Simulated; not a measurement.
# Zn2O2HgP2, a composed functional: a self-consistent calculation at fixed positions

Program: an electronic-structure code (development build), plane waves with its own PAW datasets. The cell is a known structure type with other elements put in, at an estimated volume. It was generated, and needn't be a real material.

## Input

Lengths are in Å, energies in eV and positions fractional. Keys for the starting density, mixing and convergence are left out.

```yaml
crystal:
  lattice:
    - [2.587819, 4.482232, 0.0]
    - [-2.587819, 4.482232, 0.0]
    - [0.0, 0.0, 7.66354]
  atoms:
    - { symbol: Zn, position: [0.6667, 0.6666, 0.7] }
    - { symbol: Zn, position: [0.3333, 0.3334, 0.3] }
    - { symbol: O, position: [0.6667, 0.6666, 0.45] }
    - { symbol: O, position: [0.3333, 0.3334, 0.55] }
    - { symbol: Hg, position: [0.0, 0.0, 0.0] }
    - { symbol: P, position: [0.6667, 0.6666, 0.25] }
    - { symbol: P, position: [0.3333, 0.3334, 0.75] }
kpoints:
  mp_grid: { grid: [2, 2, 1], shift: [0, 0, 0] }
magnetization:
  spin_polarized: false
scf:
  occupations: { method: cold, width: 0.0298 }
hamiltonian:
  pseudopotentials: { kind: paw }
  xc: { preset: r2scan0, exx: 0.077 }
basis:
  ecutwfc: 500
```

## Result

The hybrid ran on the mesh above. Its free energy and density were then corrected to a 4×4×3 mesh, by adding the change that an r2SCAN run showed between the two meshes.

- Free energy: -23127.7327 eV per cell, -3303.9618 eV per atom (its zero depends on the PAW datasets)
- Valence electrons: 66
- k-points at the start of the run: 3
- Spin: not polarised

Electrons near each atom are the smooth valence density's integral over a sphere (radii in Å: Zn 1.40, O 0.95, Hg 1.40, P 1.39). The spheres may overlap, only waves up to 11 Å⁻¹ are summed, and the values aren't ionic charges.

| Atom | Electrons |
|---|---|
| Zn 1 | 11.07 |
| Zn 2 | 11.07 |
| O 3 | 5.88 |
| O 4 | 5.88 |
| Hg 5 | 18.46 |
| P 6 | 5.29 |
| P 7 | 5.29 |

Long-wave Fourier components of the smooth valence density, as its integral over the cell times exp(-iG·r), in electrons:

| h k l | d, Å | Re | Im |
|---|---|---|---|
| 0 0 1 | 7.663 | 0.73 | 0.00 |
| 0 1 0 | 4.482 | -2.28 | 0.00 |
| 1 1 0 | 4.482 | -2.24 | 0.00 |
| 1 0 0 | 4.482 | -2.24 | 0.00 |
| 0 1 1 | 3.869 | 14.1 | 0.00 |
| 0 1 -1 | 3.869 | 31.1 | 0.00 |
| 1 1 1 | 3.869 | 31.1 | 0.00 |
| 1 1 -1 | 3.869 | 14.1 | 0.00 |
| 1 0 1 | 3.869 | 14.1 | 0.00 |
| 1 0 -1 | 3.869 | 31.1 | 0.00 |
| 0 0 2 | 3.832 | 2.69 | 0.00 |
| 0 1 2 | 2.913 | 20.9 | 0.00 |
| 0 1 -2 | 2.913 | 13.0 | 0.00 |
| 1 1 2 | 2.913 | 13.0 | 0.00 |

This state isn't known to be the ground state.
